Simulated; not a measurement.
# Co2Cl6Cs2, r2SCAN +U: a self-consistent calculation at fixed positions

Program: an electronic-structure code (development build), plane waves with its own PAW datasets. The cell is a known structure type with other elements put in, at an estimated volume. It was generated, and needn't be a real material.

## Input

Lengths are in Å, energies in eV and positions fractional. Keys for the starting density, mixing and convergence are left out.

```yaml
crystal:
  lattice:
    - [0.0, 4.90416103, 4.90416103]
    - [4.90416103, 0.0, 4.90416103]
    - [4.90416103, 4.90416103, 0.0]
  symmetry: { detect: false, time_reversal: true }
  atoms:
    - { symbol: Co, position: [0.0, 0.0, 0.0], spin: 3.0 }
    - { symbol: Co, position: [0.5, 0.5, 0.5], spin: -3.0 }
    - { symbol: Cl, position: [0.75, 0.25, 0.25] }
    - { symbol: Cl, position: [0.25, 0.75, 0.75] }
    - { symbol: Cl, position: [0.25, 0.75, 0.25] }
    - { symbol: Cl, position: [0.75, 0.25, 0.75] }
    - { symbol: Cl, position: [0.25, 0.25, 0.75] }
    - { symbol: Cl, position: [0.75, 0.75, 0.25] }
    - { symbol: Cs, position: [0.25, 0.25, 0.25] }
    - { symbol: Cs, position: [0.75, 0.75, 0.75] }
kpoints:
  mp_grid: { grid: [3, 3, 3], shift: [0.0, 0.0, 0.0] }
magnetization:
  spin_polarized: true
scf:
  occupations: { method: fermi_dirac }
hamiltonian:
  pseudopotentials: { kind: paw }
  xc: r2scan
  hubbard:
    projectors: all-electron-ortho-atomic
    sites: [{ species: Co, l: d, u_eff: 6.64 }]
basis:
  ecutwfc: 500
```

## Result

- Free energy: -28149.4609 eV per cell, -2814.9461 eV per atom (its zero depends on the PAW datasets)
- Energy extrapolated to zero smearing: -28149.4609 eV per cell
- Valence electrons: 94
- k-points at the start of the run: 14
- Spin: collinear
- Total spin moment of the cell: about 0.0 μB

Electrons near each atom are the smooth valence density's integral over a sphere (radii in Å: Co 1.39, Cl 1.28, Cs 1.40). The spheres may overlap, only waves up to 11 Å⁻¹ are summed, and the values aren't ionic charges. The spin moments are the program's own, from other spheres that don't overlap.

| Atom | Electrons | Spin moment, μB |
|---|---|---|
| Co 1 | 15.91 | 2.76 |
| Co 2 | 15.91 | -2.76 |
| Cl 3 | 6.31 | 0.00 |
| Cl 4 | 6.31 | 0.00 |
| Cl 5 | 6.32 | 0.00 |
| Cl 6 | 6.32 | 0.00 |
| Cl 7 | 6.32 | 0.00 |
| Cl 8 | 6.32 | 0.00 |
| Cs 9 | 6.70 | 0.00 |
| Cs 10 | 6.70 | 0.00 |

Long-wave Fourier components of the smooth valence density, as the integral over the cell of the density times exp(-iG·r), in electrons:

| h k l | d, Å | Re | Im |
|---|---|---|---|
| 0 1 1 | 4.904 | 28.8 | 0.00 |
| 1 0 1 | 4.904 | 28.8 | 0.00 |
| 1 1 0 | 4.904 | 28.8 | 0.00 |
| 0 1 -1 | 3.468 | 25.4 | 0.00 |
| 1 0 -1 | 3.468 | 25.5 | 0.00 |
| 1 1 2 | 3.468 | 25.5 | 0.00 |
| 1 2 1 | 3.468 | 25.5 | 0.00 |
| 1 -1 0 | 3.468 | 25.5 | 0.00 |
| 2 1 1 | 3.468 | 25.5 | 0.00 |
| 1 0 2 | 2.957 | -0.02 | 0.00 |
| 1 1 -1 | 2.957 | 0.02 | 0.00 |
| 1 2 0 | 2.957 | -0.02 | 0.00 |
| 1 2 2 | 2.957 | -0.04 | 0.00 |
| 1 -1 1 | 2.957 | 0.02 | 0.00 |

This state isn't known to be the ground state.
